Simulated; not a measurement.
# NaO3Fe2, PBE0: a self-consistent calculation at fixed positions

Program: an electronic-structure code (development build), plane waves with its own PAW datasets. The cell is strained, with displaced atoms. It was generated, and needn't be a real material.

## Input

Lengths are in Å, energies in eV and positions fractional. Keys for the starting density, mixing and convergence are left out.

```yaml
crystal:
  lattice:
    - [3.024043, -0.01571, 0.018557]
    - [-1.525626, 2.685293, 0.015949]
    - [0.047371, 0.07436, 7.740704]
  atoms:
    - { symbol: Na, position: [0.976905, 0.970445, 0.498878] }
    - { symbol: O, position: [0.262166, 0.552558, 0.640772] }
    - { symbol: O, position: [0.71535, 0.370667, 0.344624] }
    - { symbol: O, position: [0.980012, 0.978264, 0.014603] }
    - { symbol: Fe, position: [0.302702, 0.63072, 0.177783] }
    - { symbol: Fe, position: [0.649902, 0.382005, 0.834588] }
kpoints:
  mp_grid: { grid: [4, 4, 1], shift: [0, 0, 0] }
magnetization:
  spin_polarized: false
scf:
  occupations: { method: fermi_dirac }
hamiltonian:
  pseudopotentials: { kind: paw }
  xc: pbe0
basis:
  ecutwfc: 420
```

## Result

The hybrid ran on the mesh above. Its free energy and density were then corrected to a 7×7×3 mesh, by adding the change that a PBE run showed between the two meshes.

- Free energy: -12140.8498 eV per cell, -2023.4750 eV per atom (its zero depends on the PAW datasets)
- Valence electrons: 59
- k-points at the start of the run: 10
- Spin: not polarised

Electrons near each atom are the smooth valence density's integral over a sphere (radii in Å: Na 1.40, O 0.95, Fe 1.40). The spheres may overlap, only waves up to 11 Å⁻¹ are summed, and the values aren't ionic charges.

| Atom | Electrons |
|---|---|
| Na 1 | 9.29 |
| O 2 | 5.57 |
| O 3 | 5.62 |
| O 4 | 5.64 |
| Fe 5 | 15.45 |
| Fe 6 | 15.20 |

Long-wave Fourier components of the smooth valence density, as its integral over the cell times exp(-iG·r), in electrons:

| h k l | d, Å | Re | Im |
|---|---|---|---|
| 0 0 1 | 7.739 | 4.44 | -1.44 |
| 0 0 2 | 3.870 | -4.61 | 0.00 |
| 0 1 0 | 2.677 | -11.5 | 0.71 |
| 1 -1 0 | 2.645 | 1.00 | -0.93 |
| 1 0 0 | 2.621 | -0.45 | -0.07 |
| 0 0 3 | 2.580 | -15.4 | 2.21 |
| 0 1 1 | 2.545 | 4.14 | -1.32 |
| 0 1 -1 | 2.515 | -14.5 | 1.26 |
| 1 -1 1 | 2.504 | 7.93 | 2.41 |
| 1 -1 -1 | 2.502 | -14.2 | -5.56 |
| 1 0 1 | 2.498 | -15.5 | -2.24 |
| 1 0 -1 | 2.468 | 3.29 | 1.93 |
| 0 1 2 | 2.221 | 32.0 | 0.55 |
| 1 0 2 | 2.191 | -5.92 | -0.96 |

This state isn't known to be the ground state.
